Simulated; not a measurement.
# Sc2Ca2Na2, a composed functional: a self-consistent calculation at fixed positions

Program: an electronic-structure code (development build), plane waves with its own PAW datasets. The cell is a known structure type with other elements put in, at an estimated volume, with no exact symmetry. It was generated, and needn't be a real material.

## Input

Lengths are in Å, energies in eV and positions fractional. Keys for the starting density, mixing and convergence are left out.

```yaml
crystal:
  lattice:
    - [-0.02426211, 4.30210298, 0.06178007]
    - [4.23793383, -0.02426211, -0.00738499]
    - [2.12040277, 2.02542836, -8.18127671]
  atoms:
    - { symbol: Sc, position: [0.487068, 0.004506, 0.002639] }
    - { symbol: Sc, position: [0.990811, 0.448285, 0.011887] }
    - { symbol: Ca, position: [0.306368, 0.347162, 0.360627] }
    - { symbol: Ca, position: [0.668596, 0.63471, 0.65516] }
    - { symbol: Na, position: [0.120802, 0.15727, 0.74075] }
    - { symbol: Na, position: [0.893801, 0.876541, 0.260352] }
kpoints:
  mp_grid: { grid: [4, 5, 3], shift: [0.5, 0.5, 0.5] }
magnetization:
  spin_polarized: false
scf:
  occupations: { method: fermi_dirac }
  lower_state_search: "off"
hamiltonian:
  pseudopotentials: { kind: paw }
  xc:
    exchange: { pbe: { weight: 1.0, kappa: 1.147, mu: 0.2391 } }
    correlation: lda
basis:
  ecutwfc: 420
```

## Result

- Free energy: -11025.1436 eV per cell, -1837.5239 eV per atom (its zero depends on the PAW datasets)
- Energy extrapolated to zero smearing: -11024.9980 eV per cell
- Valence electrons: 60
- k-points at the start of the run: 30
- Spin: not polarised

Electrons near each atom are the smooth valence density's integral over a sphere (radii in Å: Sc 1.40, Ca 1.40, Na 1.40). The spheres may overlap, only waves up to 11 Å⁻¹ are summed, and the values aren't ionic charges.

| Atom | Electrons |
|---|---|
| Sc 1 | 9.61 |
| Sc 2 | 9.62 |
| Ca 3 | 8.48 |
| Ca 4 | 8.49 |
| Na 5 | 8.57 |
| Na 6 | 8.58 |

Long-wave Fourier components of the smooth valence density, as its integral over the cell times exp(-iG·r), in electrons:

| h k l | d, Å | Re | Im |
|---|---|---|---|
| 0 0 1 | 8.206 | 8.25 | -0.38 |
| 1 0 0 | 4.189 | 5.37 | -1.18 |
| 1 0 1 | 4.132 | 2.38 | -1.30 |
| 0 1 1 | 4.106 | 7.43 | -3.57 |
| 0 0 2 | 4.103 | -2.83 | -0.95 |
| 0 1 0 | 4.100 | 1.17 | -4.28 |
| 1 0 -1 | 3.428 | 2.23 | 2.18 |
| 0 1 2 | 3.355 | 1.42 | -0.97 |
| 0 1 -1 | 3.345 | 1.48 | -0.32 |
| 1 0 2 | 3.336 | 0.52 | -0.59 |
| 1 -1 0 | 3.036 | 11.6 | 1.98 |
| 1 1 1 | 3.002 | 11.8 | -3.18 |
| 1 -1 -1 | 2.868 | -18.6 | -0.11 |
| 1 1 0 | 2.835 | -16.5 | -3.12 |

This state isn't known to be the ground state.
